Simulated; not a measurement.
# Sc4B8, a composed functional: a self-consistent calculation at fixed positions

Program: an electronic-structure code (development build), plane waves with its own PAW datasets. The cell is disordered. It was generated, and needn't be a real material.

## Input

Lengths are in Å, energies in eV and positions fractional. Keys for the starting density, mixing and convergence are left out.

```yaml
crystal:
  lattice:
    - [4.964089, 0.639682, -0.524708]
    - [-0.394166, 4.948818, 0.030734]
    - [0.150779, 0.403478, 5.548288]
  atoms:
    - { symbol: Sc, position: [0.657837, 0.544378, 0.173973] }
    - { symbol: Sc, position: [0.201708, 0.412991, 0.870117] }
    - { symbol: Sc, position: [0.085394, 0.7655, 0.453705] }
    - { symbol: Sc, position: [0.575887, 0.005316, 0.517645] }
    - { symbol: B, position: [0.797977, 0.991655, 0.155798] }
    - { symbol: B, position: [0.106169, 0.365983, 0.263168] }
    - { symbol: B, position: [0.976641, 0.220303, 0.524606] }
    - { symbol: B, position: [0.092569, 0.820567, 0.034804] }
    - { symbol: B, position: [0.409034, 0.962124, 0.119133] }
    - { symbol: B, position: [0.921692, 0.058219, 0.812537] }
    - { symbol: B, position: [0.466017, 0.46463, 0.543075] }
    - { symbol: B, position: [0.597894, 0.156451, 0.904784] }
kpoints:
  mp_grid: { grid: [4, 4, 3], shift: [0.5, 0.0, 0.5] }
magnetization:
  spin_polarized: false
scf:
  occupations: { method: fermi_dirac }
  lower_state_search: "off"
hamiltonian:
  pseudopotentials: { kind: paw }
  xc: { exchange: r2scan, correlation: pbesol }
basis:
  ecutwfc: 500
```

## Result

- Free energy: -9830.0854 eV per cell, -819.1738 eV per atom (its zero depends on the PAW datasets)
- Energy extrapolated to zero smearing: -9830.0032 eV per cell
- Valence electrons: 68
- k-points at the start of the run: 24
- Spin: not polarised

Electrons near each atom are the smooth valence density's integral over a sphere (radii in Å: Sc 1.40, B 1.15). The spheres may overlap, only waves up to 11 Å⁻¹ are summed, and the values aren't ionic charges.

| Atom | Electrons |
|---|---|
| Sc 1 | 9.83 |
| Sc 2 | 10.03 |
| Sc 3 | 10.01 |
| Sc 4 | 9.99 |
| B 5 | 3.06 |
| B 6 | 2.80 |
| B 7 | 3.01 |
| B 8 | 3.07 |
| B 9 | 2.96 |
| B 10 | 3.19 |
| B 11 | 2.67 |
| B 12 | 3.16 |

Long-wave Fourier components of the smooth valence density, as its integral over the cell times exp(-iG·r), in electrons:

| h k l | d, Å | Re | Im |
|---|---|---|---|
| 0 0 1 | 5.534 | -3.94 | -5.02 |
| 1 0 0 | 5.014 | 0.15 | -1.01 |
| 0 1 0 | 4.943 | -0.73 | 1.72 |
| 1 0 -1 | 3.856 | -7.50 | -3.20 |
| 0 1 1 | 3.842 | -1.36 | -3.46 |
| 1 1 0 | 3.618 | -2.27 | 9.59 |
| 1 0 1 | 3.590 | 7.27 | 0.60 |
| 0 1 -1 | 3.549 | -17.4 | -8.05 |
| 1 -1 0 | 3.430 | -2.37 | 2.29 |
| 1 -1 -1 | 3.062 | 18.0 | 4.33 |
| 1 1 1 | 3.037 | -9.10 | -8.67 |
| 1 1 -1 | 3.019 | 6.99 | -1.64 |
| 1 -1 1 | 2.788 | -0.69 | 0.65 |
| 0 0 2 | 2.767 | 8.11 | 1.64 |

This state isn't known to be the ground state.
